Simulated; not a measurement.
# Bi4Hf2, r2SCAN: a self-consistent calculation at fixed positions

Program: an electronic-structure code (development build), plane waves with its own PAW datasets. The cell is a known structure type with other elements put in, then strained and with its atoms displaced. It was generated, and needn't be a real material.

## Input

Lengths are in Å, energies in eV and positions fractional. Keys for the starting density, mixing and convergence are left out.

```yaml
crystal:
  lattice:
    - [-0.023244, 4.423721, 4.473188]
    - [4.281326, 0.039205, 4.41074]
    - [4.301437, 4.381383, 0.019094]
  atoms:
    - { symbol: Bi, position: [0.621654, 0.648486, 0.591411] }
    - { symbol: Bi, position: [0.133281, 0.559712, 0.64726] }
    - { symbol: Bi, position: [0.653187, 0.663406, 0.120506] }
    - { symbol: Bi, position: [0.588472, 0.106338, 0.6502] }
    - { symbol: Hf, position: [0.016509, 0.037492, 0.021767] }
    - { symbol: Hf, position: [0.255472, 0.31376, 0.213399] }
kpoints:
  mp_grid: { grid: [4, 4, 4], shift: [0.5, 0.5, 0.0] }
magnetization:
  spin_polarized: false
scf:
  occupations: { method: cold, width: 0.0303 }
  lower_state_search: "off"
hamiltonian:
  pseudopotentials: { kind: paw }
  xc: r2scan
basis:
  ecutwfc: 500
```

## Result

- Free energy: -81104.6357 eV per cell, -13517.4393 eV per atom (its zero depends on the PAW datasets)
- Energy extrapolated to zero smearing: -81104.6354 eV per cell
- Valence electrons: 112
- k-points at the start of the run: 32
- Spin: not polarised

Electrons near each atom are the smooth valence density's integral over a sphere (radii in Å: Bi 1.40, Hf 1.40). The spheres may overlap, only waves up to 11 Å⁻¹ are summed, and the values aren't ionic charges.

| Atom | Electrons |
|---|---|
| Bi 1 | 12.97 |
| Bi 2 | 13.01 |
| Bi 3 | 12.99 |
| Bi 4 | 13.02 |
| Hf 5 | 23.63 |
| Hf 6 | 23.62 |

Long-wave Fourier components of the smooth valence density, as its integral over the cell times exp(-iG·r), in electrons:

| h k l | d, Å | Re | Im |
|---|---|---|---|
| 1 0 0 | 5.097 | 4.03 | -9.24 |
| 1 1 1 | 5.061 | 8.01 | -3.60 |
| 0 0 1 | 5.033 | 11.7 | -7.43 |
| 0 1 0 | 5.002 | -1.82 | -9.06 |
| 1 1 0 | 4.432 | -12.5 | 1.57 |
| 1 0 1 | 4.382 | 6.70 | -9.12 |
| 0 1 1 | 4.303 | 5.08 | -3.91 |
| 2 1 1 | 3.145 | 30.2 | -17.3 |
| 1 0 -1 | 3.103 | 34.1 | -1.55 |
| 0 1 -1 | 3.088 | 30.5 | -10.8 |
| 1 2 1 | 3.072 | 24.7 | -23.4 |
| 1 -1 0 | 3.071 | 34.4 | 13.2 |
| 1 1 2 | 3.069 | 32.7 | -8.23 |
| 2 1 0 | 2.684 | 35.5 | 12.4 |

This state isn't known to be the ground state.
